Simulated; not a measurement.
# Mo2Sb2, PBE +U: a self-consistent calculation at fixed positions

Program: an electronic-structure code (development build), plane waves with its own PAW datasets. The cell is a known structure type with other elements put in, at an estimated volume. It was generated, and needn't be a real material.

## Input

Lengths are in Å, energies in eV and positions fractional. Keys for the starting density, mixing and convergence are left out.

```yaml
crystal:
  lattice:
    - [5.79703957, 2.89851978, 2.89851978]
    - [2.89851978, 5.79703957, 2.89851978]
    - [2.89851978, 2.89851978, 5.79703957]
  atoms:
    - { symbol: Mo, position: [0.0, 0.0, 0.0], spin: 3.0 }
    - { symbol: Mo, position: [0.5, 0.5, 0.5], spin: 3.0 }
    - { symbol: Sb, position: [0.25, 0.25, 0.25] }
    - { symbol: Sb, position: [0.75, 0.75, 0.75] }
kpoints:
  mp_grid: { grid: [5, 5, 5], shift: [0.0, 0.0, 0.0] }
magnetization:
  spin_polarized: true
scf:
  occupations: { method: fermi_dirac }
hamiltonian:
  pseudopotentials: { kind: paw }
  xc: pbe
  hubbard:
    projectors: all-electron-ortho-atomic
    sites: [{ species: Mo, l: d, u_eff: 2.11 }]
basis:
  ecutwfc: 420
```

## Result

- Free energy: -22874.6604 eV per cell, -5718.6651 eV per atom (its zero depends on the PAW datasets)
- Energy extrapolated to zero smearing: -22874.6394 eV per cell
- Valence electrons: 58
- k-points at the start of the run: 19
- Spin: collinear
- Total spin moment of the cell: about 6.0 μB

Electrons near each atom are the smooth valence density's integral over a sphere (radii in Å: Mo 1.40, Sb 1.40). The spheres may overlap, only waves up to 11 Å⁻¹ are summed, and the values aren't ionic charges. The spin moments are the program's own, from other spheres that don't overlap.

| Atom | Electrons | Spin moment, μB |
|---|---|---|
| Mo 1 | 12.38 | 2.67 |
| Mo 2 | 12.38 | 2.67 |
| Sb 3 | 13.23 | -0.17 |
| Sb 4 | 13.23 | -0.17 |

Long-wave Fourier components of the smooth valence density, as its integral over the cell times exp(-iG·r), in electrons:

| h k l | d, Å | Re | Im |
|---|---|---|---|
| 1 0 1 | 3.347 | -2.26 | 0.00 |
| 1 1 0 | 3.347 | -2.26 | 0.00 |
| 0 1 1 | 3.347 | -2.26 | 0.00 |
| 2 2 2 | 3.347 | -2.26 | 0.00 |
| 2 1 1 | 2.898 | 32.0 | 0.00 |
| 1 1 2 | 2.898 | 32.0 | 0.00 |
| 1 2 1 | 2.898 | 32.0 | 0.00 |
| 1 0 -1 | 2.050 | 21.3 | 0.00 |
| 0 1 -1 | 2.050 | 21.3 | 0.00 |
| 1 -1 0 | 2.050 | 21.3 | 0.00 |
| 3 2 3 | 2.050 | 21.3 | 0.00 |
| 3 3 2 | 2.050 | 21.3 | 0.00 |
| 2 3 3 | 2.050 | 21.3 | 0.00 |
| 0 0 2 | 1.748 | -3.05 | 0.00 |

This state isn't known to be the ground state.
